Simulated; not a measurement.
# Ti2Mn6N2, r2SCAN: a self-consistent calculation at fixed positions

Program: an electronic-structure code (development build), plane waves with its own PAW datasets. The cell is a known structure type with other elements put in, at an estimated volume. It was generated, and needn't be a real material.

## Input

Lengths are in Å, energies in eV and positions fractional. Keys for the starting density, mixing and convergence are left out.

```yaml
crystal:
  lattice:
    - [3.845866, 3.845866, 0.0]
    - [0.0, 3.845866, 3.845866]
    - [3.845866, 0.0, 3.845866]
  atoms:
    - { symbol: Ti, position: [0.0, 0.0, 0.0] }
    - { symbol: Ti, position: [0.5, 0.5, 0.5] }
    - { symbol: Mn, position: [0.0, 0.5, 0.0] }
    - { symbol: Mn, position: [0.5, 0.0, 0.5] }
    - { symbol: Mn, position: [0.0, 0.0, 0.5] }
    - { symbol: Mn, position: [0.5, 0.5, 0.0] }
    - { symbol: Mn, position: [0.0, 0.5, 0.5] }
    - { symbol: Mn, position: [0.5, 0.0, 0.0] }
    - { symbol: "N", position: [0.25, 0.25, 0.25] }
    - { symbol: "N", position: [0.75, 0.75, 0.75] }
kpoints:
  mp_grid: { grid: [4, 4, 4], shift: [0.0, 0.0, 0.0] }
magnetization:
  spin_polarized: true
  magnetic_field: -3.26
scf:
  occupations: { method: gaussian, width: 0.0145 }
hamiltonian:
  pseudopotentials: { kind: paw }
  xc: r2scan
basis:
  ecutwfc: 500
```

## Result

- Free energy: -29205.8411 eV per cell, -2920.5841 eV per atom (its zero depends on the PAW datasets)
- Energy extrapolated to zero smearing: -29205.8405 eV per cell
- Valence electrons: 124
- k-points at the start of the run: 36 (the crystal's symmetry wasn't imposed)
- Spin: collinear
- Total spin moment of the cell: about -14.9 μB

Electrons near each atom are the smooth valence density's integral over a sphere (radii in Å: Ti 1.40, Mn 1.40, N 1.02). The spheres may overlap, only waves up to 11 Å⁻¹ are summed, and the values aren't ionic charges. The spin moments are the program's own, from other spheres that don't overlap.

| Atom | Electrons | Spin moment, μB |
|---|---|---|
| Ti 1 | 11.07 | 1.20 |
| Ti 2 | 11.07 | 1.20 |
| Mn 3 | 15.20 | -2.68 |
| Mn 4 | 15.20 | -2.68 |
| Mn 5 | 15.20 | -2.68 |
| Mn 6 | 15.20 | -2.68 |
| Mn 7 | 15.20 | -2.68 |
| Mn 8 | 15.20 | -2.68 |
| N 9 | 5.31 | 0.03 |
| N 10 | 5.31 | 0.03 |

Long-wave Fourier components of the smooth valence density, as its integral over the cell times exp(-iG·r), in electrons:

| h k l | d, Å | Re | Im |
|---|---|---|---|
| 0 1 1 | 3.846 | -14.1 | 0.00 |
| 1 0 1 | 3.846 | -14.1 | 0.00 |
| 1 1 0 | 3.846 | -14.1 | 0.00 |
| 0 0 2 | 2.220 | 55.6 | 0.00 |
| 0 2 0 | 2.220 | 55.6 | 0.00 |
| 2 0 0 | 2.220 | 55.6 | 0.00 |
| 2 2 2 | 2.220 | 55.6 | 0.00 |
| 0 2 2 | 1.923 | 56.2 | 0.00 |
| 2 0 2 | 1.923 | 56.2 | 0.00 |
| 2 2 0 | 1.923 | 56.2 | 0.00 |
| 1 2 3 | 1.720 | -8.02 | 0.00 |
| 1 2 -1 | 1.720 | -8.02 | 0.00 |
| 1 3 2 | 1.720 | -8.02 | 0.00 |
| 1 -2 -1 | 1.720 | -8.02 | 0.00 |

This state isn't known to be the ground state.
